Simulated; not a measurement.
# TiSe2Li, PBE: a self-consistent calculation at fixed positions

Program: an electronic-structure code (development build), plane waves with its own PAW datasets. The cell is a known structure type with other elements put in, at an estimated volume. It was generated, and needn't be a real material.

## Input

Lengths are in Å, energies in eV and positions fractional. Keys for the starting density, mixing and convergence are left out.

```yaml
crystal:
  lattice:
    - [1.788575, 3.0979, 0.0]
    - [-1.788575, 3.0979, 0.0]
    - [0.0, 0.0, 6.399261]
  atoms:
    - { symbol: Ti, position: [0.0, 0.0, 0.0] }
    - { symbol: Se, position: [0.33333, 0.33334, 0.238] }
    - { symbol: Se, position: [0.66667, 0.66666, 0.762] }
    - { symbol: Li, position: [0.0, 0.0, 0.5] }
kpoints:
  mp_grid: { grid: [6, 6, 3], shift: [0.0, 0.0, 0.0] }
magnetization:
  spin_polarized: false
scf:
  occupations: { method: fermi_dirac }
  lower_state_search: "off"
hamiltonian:
  pseudopotentials: { kind: paw }
  xc: pbe
basis:
  ecutwfc: 420
```

## Result

- Free energy: -13647.4428 eV per cell, -3411.8607 eV per atom (its zero depends on the PAW datasets)
- Energy extrapolated to zero smearing: -13647.4030 eV per cell
- Valence electrons: 47
- k-points at the start of the run: 17
- Spin: not polarised

Electrons near each atom are the smooth valence density's integral over a sphere (radii in Å: Ti 1.40, Se 1.40, Li 1.40). The spheres may overlap, only waves up to 11 Å⁻¹ are summed, and the values aren't ionic charges.

| Atom | Electrons |
|---|---|
| Ti 1 | 11.02 |
| Se 2 | 15.19 |
| Se 3 | 15.19 |
| Li 4 | 2.80 |

Long-wave Fourier components of the smooth valence density, as the integral over the cell of the density times exp(-iG·r), in electrons:

| h k l | d, Å | Re | Im |
|---|---|---|---|
| 0 0 1 | 6.399 | 10.1 | 0.00 |
| 0 0 2 | 3.200 | -13.0 | 0.00 |
| 1 1 0 | 3.098 | -1.80 | 0.00 |
| 0 1 0 | 3.098 | -1.80 | 0.00 |
| 1 0 0 | 3.098 | -1.80 | 0.00 |
| 1 1 1 | 2.788 | 22.2 | 0.00 |
| 1 1 -1 | 2.788 | -13.6 | 0.00 |
| 0 1 1 | 2.788 | -13.6 | 0.00 |
| 0 1 -1 | 2.788 | 22.2 | 0.00 |
| 1 0 1 | 2.788 | -13.6 | 0.00 |
| 1 0 -1 | 2.788 | 22.2 | 0.00 |
| 0 1 2 | 2.226 | 13.3 | 0.00 |
| 0 1 -2 | 2.226 | 17.8 | 0.00 |
| 1 0 2 | 2.226 | 13.3 | 0.00 |

This state isn't known to be the ground state.
